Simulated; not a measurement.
# Zn2, PBE: a self-consistent calculation at fixed positions

Program: an electronic-structure code (development build), plane waves with its own PAW datasets. The system is an isolated atom, molecule or cluster in a periodic box.

## Input

Lengths are in Å, energies in eV and positions fractional. Keys for the starting density, mixing and convergence are left out.

```yaml
crystal:
  lattice:
    - [10.260543, 0.0, 0.0]
    - [0.0, 9.904344, 0.0]
    - [0.0, 0.0, 7.139287]
  atoms:
    - { symbol: Zn, position: [0.892189, 0.161644, 0.583487] }
    - { symbol: Zn, position: [0.803159, 0.314488, 0.74931] }
kpoints:
  mp_grid: { grid: [1, 1, 1], shift: [0.0, 0.0, 0.0] }
magnetization:
  spin_polarized: false
scf:
  occupations: { method: fermi_dirac }
  lower_state_search: "off"
hamiltonian:
  pseudopotentials: { kind: paw }
  xc: pbe
basis:
  ecutwfc: 420
```

## Result

- Free energy: -6634.9315 eV per cell, -3317.4657 eV per atom (its zero depends on the PAW datasets)
- Energy extrapolated to zero smearing: -6634.9314 eV per cell
- Valence electrons: 24
- k-points at the start of the run: 1
- Spin: not polarised

Electrons near each atom are the smooth valence density's integral over a sphere (radii in Å: Zn 1.40). The spheres may overlap, only waves up to 11 Å⁻¹ are summed, and the values aren't ionic charges.

| Atom | Electrons |
|---|---|
| Zn 1 | 11.13 |
| Zn 2 | 11.13 |

Long-wave Fourier components of the smooth valence density, as its integral over the cell times exp(-iG·r), in electrons:

| h k l | d, Å | Re | Im |
|---|---|---|---|
| 1 0 0 | 10.261 | 12.8 | 18.1 |
| 0 1 0 | 9.904 | 1.52 | -20.3 |
| 0 0 1 | 7.139 | -9.64 | 16.6 |
| 1 1 0 | 7.126 | 18.7 | -11.2 |
| 1 -1 0 | 7.126 | -12.3 | 10.1 |
| 1 0 1 | 5.860 | -20.8 | 1.84 |
| 1 0 -1 | 5.860 | 6.21 | -13.5 |
| 0 1 1 | 5.792 | 9.39 | 6.43 |
| 0 1 -1 | 5.792 | -19.3 | 9.33 |
| 2 0 0 | 5.130 | -5.93 | 16.6 |
| 1 1 1 | 5.043 | 0.21 | 15.5 |
| 1 1 -1 | 5.043 | -17.2 | -9.56 |
| 1 -1 1 | 5.043 | -3.28 | -19.9 |
| 1 -1 -1 | 5.043 | 5.38 | 2.01 |

This state isn't known to be the ground state.
